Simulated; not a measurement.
# Lu2I2O2, PBEsol: a self-consistent calculation at fixed positions

Program: an electronic-structure code (development build), plane waves with its own PAW datasets. The cell is a known structure type with other elements put in, at an estimated volume. It was generated, and needn't be a real material.

## Input

Lengths are in Å, energies in eV and positions fractional. Keys for the starting density, mixing and convergence are left out.

```yaml
crystal:
  lattice:
    - [3.971893, 0.0, 0.0]
    - [0.0, 3.971893, 0.0]
    - [0.0, 0.0, 8.814003]
  atoms:
    - { symbol: Lu, position: [0.75, 0.75, 0.36724] }
    - { symbol: Lu, position: [0.25, 0.25, 0.63276] }
    - { symbol: I, position: [0.25, 0.25, 0.1718] }
    - { symbol: I, position: [0.75, 0.75, 0.8282] }
    - { symbol: O, position: [0.75, 0.25, 0.5] }
    - { symbol: O, position: [0.25, 0.75, 0.5] }
kpoints:
  mp_grid: { grid: [5, 5, 2], shift: [0.5, 0.5, 0.0] }
magnetization:
  spin_polarized: false
scf:
  occupations: { method: fermi_dirac, width: 0.0375 }
  lower_state_search: "off"
hamiltonian:
  pseudopotentials: { kind: paw }
  xc: pbesol
basis:
  ecutwfc: 420
```

## Result

- Free energy: -45219.6459 eV per cell, -7536.6077 eV per atom (its zero depends on the PAW datasets)
- Energy extrapolated to zero smearing: -45219.6459 eV per cell
- Valence electrons: 96
- k-points at the start of the run: 12
- Spin: not polarised

Electrons near each atom are the smooth valence density's integral over a sphere (radii in Å: Lu 1.40, I 1.40, O 0.95). The spheres may overlap, only waves up to 11 Å⁻¹ are summed, and the values aren't ionic charges.

| Atom | Electrons |
|---|---|
| Lu 1 | 22.83 |
| Lu 2 | 22.83 |
| I 3 | 15.14 |
| I 4 | 15.14 |
| O 5 | 5.67 |
| O 6 | 5.67 |

Long-wave Fourier components of the smooth valence density, as its integral over the cell times exp(-iG·r), in electrons:

| h k l | d, Å | Re | Im |
|---|---|---|---|
| 0 0 1 | 8.814 | -28.4 | 0.00 |
| 0 0 2 | 4.407 | -7.62 | 0.00 |
| 0 1 1 | 3.621 | 7.22 | 0.00 |
| 0 1 -1 | 3.621 | -7.22 | 0.00 |
| 1 0 1 | 3.621 | 7.22 | 0.00 |
| 1 0 -1 | 3.621 | -7.22 | 0.00 |
| 0 1 2 | 2.950 | -50.4 | 0.00 |
| 0 1 -2 | 2.950 | 50.4 | 0.00 |
| 1 0 2 | 2.950 | -50.4 | 0.00 |
| 1 0 -2 | 2.950 | 50.4 | 0.00 |
| 0 0 3 | 2.938 | -1.33 | 0.00 |
| 1 1 0 | 2.809 | -43.3 | 0.00 |
| 1 -1 0 | 2.809 | 43.3 | 0.00 |
| 1 1 1 | 2.676 | 4.58 | 0.00 |

This state isn't known to be the ground state.
